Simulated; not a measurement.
# Ni2O2Ag2, a composed functional: a self-consistent calculation at fixed positions

Program: an electronic-structure code (development build), plane waves with its own PAW datasets. The cell is a known structure type with other elements put in, at an estimated volume. It was generated, and needn't be a real material.

## Input

Lengths are in Å, energies in eV and positions fractional. Keys for the starting density, mixing and convergence are left out.

```yaml
crystal:
  lattice:
    - [3.341548, 0.0, 0.0]
    - [0.0, 3.332318, 0.0]
    - [0.0, 0.0, 7.080021]
  atoms:
    - { symbol: Ni, position: [0.0, 0.5, 0.07], spin: 2.0 }
    - { symbol: Ni, position: [0.5, 0.0, 0.93], spin: -2.0 }
    - { symbol: O, position: [0.0, 0.0, 0.94] }
    - { symbol: O, position: [0.5, 0.5, 0.06] }
    - { symbol: Ag, position: [0.0, 0.0, 0.3] }
    - { symbol: Ag, position: [0.5, 0.5, 0.7] }
kpoints:
  mp_grid: { grid: [5, 5, 3], shift: [0, 0, 0] }
magnetization:
  spin_polarized: true
scf:
  occupations: { method: cold, width: 0.2027 }
hamiltonian:
  pseudopotentials: { kind: paw }
  xc:
    exchange: pbe
    correlation: pbe
    exx: { coeff: 0.484, omega: 0.293 }
total_charge: -1
basis:
  ecutwfc: 420
```

## Result

- Free energy: -27980.5858 eV per cell, -4663.4310 eV per atom (its zero depends on the PAW datasets)
- Energy extrapolated to zero smearing: -27980.5833 eV per cell
- Valence electrons: 87
- k-points at the start of the run: 18
- Spin: collinear
- Total spin moment of the cell: about 0.0 μB

Electrons near each atom are the smooth valence density's integral over a sphere (radii in Å: Ni 1.38, O 0.95, Ag 1.40). The spheres may overlap, only waves up to 11 Å⁻¹ are summed, and the values aren't ionic charges. The spin moments are the program's own, from other spheres that don't overlap.

| Atom | Electrons | Spin moment, μB |
|---|---|---|
| Ni 1 | 20.17 | 0.22 |
| Ni 2 | 20.17 | -0.22 |
| O 3 | 6.16 | 0.09 |
| O 4 | 6.16 | -0.09 |
| Ag 5 | 18.21 | 0.01 |
| Ag 6 | 18.21 | -0.01 |

Long-wave Fourier components of the smooth valence density, as its integral over the cell times exp(-iG·r), in electrons:

| h k l | d, Å | Re | Im |
|---|---|---|---|
| 0 0 1 | 7.080 | 30.4 | 0.00 |
| 0 0 2 | 3.540 | 2.78 | 0.00 |
| 1 0 1 | 3.022 | 0.00 | -32.6 |
| 1 0 -1 | 3.022 | 0.00 | 32.6 |
| 0 1 1 | 3.015 | 0.00 | -9.15 |
| 0 1 -1 | 3.015 | 0.00 | 9.15 |
| 1 0 2 | 2.430 | 0.00 | -1.05 |
| 1 0 -2 | 2.430 | 0.00 | 1.05 |
| 0 1 2 | 2.426 | 0.00 | 36.3 |
| 0 1 -2 | 2.426 | 0.00 | -36.3 |
| 0 0 3 | 2.360 | 25.5 | 0.00 |
| 1 1 0 | 2.360 | 4.20 | 0.00 |
| 1 -1 0 | 2.360 | 4.20 | 0.00 |
| 1 1 1 | 2.239 | -20.2 | 0.00 |

This state isn't known to be the ground state.
